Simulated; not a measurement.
# Ag6TeCs2, LDA: a self-consistent calculation at fixed positions

Program: an electronic-structure code (development build), plane waves with its own PAW datasets. The cell is a known structure type with other elements put in, at an estimated volume, with no exact symmetry. It was generated, and needn't be a real material.

## Input

Lengths are in Å, energies in eV and positions fractional. Keys for the starting density, mixing and convergence are left out.

```yaml
crystal:
  lattice:
    - [0.12976002, 5.10346358, 5.18932674]
    - [5.11690871, 0.2215232, 5.09756356]
    - [5.29108088, 5.18587359, 0.04735103]
  atoms:
    - { symbol: Ag, position: [0.743618, 0.232669, 0.258602] }
    - { symbol: Ag, position: [0.266076, 0.724145, 0.244133] }
    - { symbol: Ag, position: [0.234057, 0.758493, 0.748677] }
    - { symbol: Ag, position: [0.765936, 0.244908, 0.730454] }
    - { symbol: Ag, position: [0.257382, 0.247978, 0.729042] }
    - { symbol: Ag, position: [0.744323, 0.754817, 0.244246] }
    - { symbol: Te, position: [0.014039, 0.973171, 0.001469] }
    - { symbol: Cs, position: [0.237295, 0.284858, 0.239512] }
    - { symbol: Cs, position: [0.751298, 0.754414, 0.75557] }
kpoints:
  mp_grid: { grid: [3, 3, 3], shift: [0.5, 0.5, 0.0] }
magnetization:
  spin_polarized: false
scf:
  occupations: { method: methfessel_paxton, width: 0.018 }
  lower_state_search: "off"
hamiltonian:
  pseudopotentials: { kind: paw }
  xc: lda
basis:
  ecutwfc: 420
```

## Result

- Free energy: -62580.5069 eV per cell, -6953.3897 eV per atom (its zero depends on the PAW datasets)
- Energy extrapolated to zero smearing: -62580.5068 eV per cell
- Valence electrons: 148
- k-points at the start of the run: 14
- Spin: not polarised

Electrons near each atom are the smooth valence density's integral over a sphere (radii in Å: Ag 1.40, Te 1.40, Cs 1.40). The spheres may overlap, only waves up to 11 Å⁻¹ are summed, and the values aren't ionic charges.

| Atom | Electrons |
|---|---|
| Ag 1 | 17.97 |
| Ag 2 | 18.05 |
| Ag 3 | 18.09 |
| Ag 4 | 17.98 |
| Ag 5 | 17.97 |
| Ag 6 | 18.03 |
| Te 7 | 14.48 |
| Cs 8 | 6.69 |
| Cs 9 | 6.69 |

Long-wave Fourier components of the smooth valence density, as its integral over the cell times exp(-iG·r), in electrons:

| h k l | d, Å | Re | Im |
|---|---|---|---|
| 1 1 1 | 6.039 | 16.0 | 1.12 |
| 0 0 1 | 5.963 | 10.1 | -0.34 |
| 1 0 0 | 5.835 | 13.6 | -1.07 |
| 0 1 0 | 5.696 | 13.2 | 2.21 |
| 0 1 1 | 5.132 | 33.1 | 11.4 |
| 1 1 0 | 5.118 | 33.6 | 5.63 |
| 1 0 1 | 5.026 | 33.6 | 2.90 |
| 1 1 2 | 3.703 | -9.32 | -1.37 |
| 1 0 -1 | 3.642 | -9.52 | -5.92 |
| 2 1 1 | 3.637 | -9.63 | 2.49 |
| 1 2 1 | 3.606 | -10.1 | 1.27 |
| 0 1 -1 | 3.537 | -9.71 | 4.34 |
| 1 -1 0 | 3.488 | -9.24 | 2.90 |
| 0 1 2 | 3.141 | 5.52 | 0.89 |

This state isn't known to be the ground state.
